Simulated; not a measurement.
# Ru8Th4, a composed functional: a self-consistent calculation at fixed positions

Program: an electronic-structure code (development build), plane waves with its own PAW datasets. The cell is strained, with displaced atoms. It was generated, and needn't be a real material.

## Input

Lengths are in Å, energies in eV and positions fractional. Keys for the starting density, mixing and convergence are left out.

```yaml
crystal:
  lattice:
    - [-3.973902, 0.063408, 3.875527]
    - [3.994481, 0.026168, 3.896107]
    - [-0.037241, 7.661015, 0.089576]
  atoms:
    - { symbol: Ru, position: [0.997223, 0.254646, 0.623634] }
    - { symbol: Ru, position: [0.508868, 0.744606, 0.118605] }
    - { symbol: Ru, position: [0.249412, 0.506248, 0.867995] }
    - { symbol: Ru, position: [0.74763, 0.986794, 0.368086] }
    - { symbol: Ru, position: [0.240076, 0.007087, 0.385667] }
    - { symbol: Ru, position: [0.770876, 0.498179, 0.878017] }
    - { symbol: Ru, position: [0.994081, 0.746141, 0.609766] }
    - { symbol: Ru, position: [0.495495, 0.256879, 0.1147] }
    - { symbol: Th, position: [0.014877, 0.988828, 0.996993] }
    - { symbol: Th, position: [0.493773, 0.499363, 0.512641] }
    - { symbol: Th, position: [0.002568, 0.5047, 0.254048] }
    - { symbol: Th, position: [0.484916, 0.004021, 0.754056] }
kpoints:
  mp_grid: { grid: [3, 3, 3], shift: [0.0, 0.5, 0.5] }
magnetization:
  spin_polarized: false
scf:
  occupations: { method: fermi_dirac }
  lower_state_search: "off"
hamiltonian:
  pseudopotentials: { kind: paw }
  xc: { exchange: r2scan, correlation: pbe }
basis:
  ecutwfc: 500
```

## Result

- Free energy: -100092.8097 eV per cell, -8341.0675 eV per atom (its zero depends on the PAW datasets)
- Energy extrapolated to zero smearing: -100092.5881 eV per cell
- Valence electrons: 176
- k-points at the start of the run: 14
- Spin: not polarised

Electrons near each atom are the smooth valence density's integral over a sphere (radii in Å: Ru 1.40, Th 1.40). The spheres may overlap, only waves up to 11 Å⁻¹ are summed, and the values aren't ionic charges.

| Atom | Electrons |
|---|---|
| Ru 1 | 15.20 |
| Ru 2 | 15.15 |
| Ru 3 | 15.22 |
| Ru 4 | 15.14 |
| Ru 5 | 15.17 |
| Ru 6 | 15.19 |
| Ru 7 | 15.23 |
| Ru 8 | 15.12 |
| Th 9 | 8.62 |
| Th 10 | 8.62 |
| Th 11 | 8.61 |
| Th 12 | 8.63 |

Long-wave Fourier components of the smooth valence density, as its integral over the cell times exp(-iG·r), in electrons:

| h k l | d, Å | Re | Im |
|---|---|---|---|
| 0 0 1 | 7.659 | -0.43 | 1.50 |
| 0 1 0 | 5.578 | -1.85 | 1.52 |
| 1 0 0 | 5.548 | 2.50 | -1.03 |
| 1 0 1 | 4.544 | -21.3 | 21.1 |
| 0 1 1 | 4.530 | -20.1 | -22.6 |
| 0 1 -1 | 4.488 | -23.3 | 21.6 |
| 1 0 -1 | 4.444 | -25.4 | -19.6 |
| 1 -1 0 | 3.984 | 1.35 | -1.46 |
| 1 1 0 | 3.885 | -2.87 | -0.01 |
| 0 0 2 | 3.830 | 4.77 | 0.06 |
| 1 -1 1 | 3.549 | -0.96 | -3.91 |
| 1 -1 -1 | 3.521 | -1.69 | 3.50 |
| 1 1 1 | 3.498 | 1.87 | -0.27 |
| 1 1 -1 | 3.433 | -0.90 | -0.43 |

This state isn't known to be the ground state.
